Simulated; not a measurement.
# As8Ni4, a composed functional: a self-consistent calculation at fixed positions

Program: an electronic-structure code (development build), plane waves with its own PAW datasets. The cell is a known structure type with other elements put in, at an estimated volume. It was generated, and needn't be a real material.

## Input

Lengths are in Å, energies in eV and positions fractional. Keys for the starting density, mixing and convergence are left out.

```yaml
crystal:
  lattice:
    - [2.98239645, 0.0, 0.0]
    - [0.0, 5.44114918, 0.0]
    - [0.0, 0.0, 11.85726174]
  atoms:
    - { symbol: As, position: [0.0, 0.2226, 0.8567] }
    - { symbol: As, position: [0.5, 0.7774, 0.3567] }
    - { symbol: Ni, position: [0.0, 0.4922, 0.0066] }
    - { symbol: Ni, position: [0.5, 0.5078, 0.5066] }
    - { symbol: As, position: [0.0, 0.8824, 0.1135] }
    - { symbol: As, position: [0.5, 0.1176, 0.6135] }
    - { symbol: As, position: [0.0, 0.6161, 0.651] }
    - { symbol: As, position: [0.5, 0.3839, 0.151] }
    - { symbol: As, position: [0.0, 0.2745, 0.3945] }
    - { symbol: As, position: [0.5, 0.7255, 0.8945] }
    - { symbol: Ni, position: [0.0, 0.8849, 0.5] }
    - { symbol: Ni, position: [0.5, 0.1151, 0.0] }
kpoints:
  mp_grid: { grid: [6, 4, 2], shift: [0.5, 0.0, 0.5] }
magnetization:
  spin_polarized: false
scf:
  occupations: { method: fermi_dirac }
  lower_state_search: "off"
hamiltonian:
  pseudopotentials: { kind: paw }
  xc: { exchange: { pbe: 0.56, rpbe: 0.44 }, correlation: pbe }
basis:
  ecutwfc: 420
```

## Result

- Free energy: -62236.7839 eV per cell, -5186.3987 eV per atom (its zero depends on the PAW datasets)
- Energy extrapolated to zero smearing: -62236.6919 eV per cell
- Valence electrons: 192
- k-points at the start of the run: 9
- Spin: not polarised

Electrons near each atom are the smooth valence density's integral over a sphere (radii in Å: As 1.40, Ni 1.38). The spheres may overlap, only waves up to 11 Å⁻¹ are summed, and the values aren't ionic charges.

| Atom | Electrons |
|---|---|
| As 1 | 14.12 |
| As 2 | 14.12 |
| Ni 3 | 18.32 |
| Ni 4 | 18.32 |
| As 5 | 14.02 |
| As 6 | 14.02 |
| As 7 | 14.10 |
| As 8 | 14.10 |
| As 9 | 14.02 |
| As 10 | 14.02 |
| Ni 11 | 18.31 |
| Ni 12 | 18.31 |

Long-wave Fourier components of the smooth valence density, as the integral over the cell of the density times exp(-iG·r), in electrons:

| h k l | d, Å | Re | Im |
|---|---|---|---|
| 0 0 2 | 5.929 | 61.9 | -2.56 |
| 0 1 0 | 5.441 | -7.84 | 0.00 |
| 0 1 1 | 4.945 | 1.52 | -15.6 |
| 0 1 -1 | 4.945 | -1.52 | -15.6 |
| 0 1 2 | 4.009 | -1.20 | 2.36 |
| 0 1 -2 | 4.009 | -1.20 | -2.36 |
| 0 1 3 | 3.198 | -2.44 | -4.03 |
| 0 1 -3 | 3.198 | 2.44 | -4.03 |
| 0 0 4 | 2.964 | -16.1 | 2.45 |
| 1 0 1 | 2.892 | 0.11 | 5.28 |
| 1 0 -1 | 2.892 | 0.11 | -5.28 |
| 0 2 0 | 2.721 | -2.60 | 0.00 |
| 0 2 1 | 2.652 | 35.2 | -6.65 |
| 0 2 -1 | 2.652 | -35.2 | -6.65 |

This state isn't known to be the ground state. Spin polarisation was switched off, and a magnetic state may lie much lower.
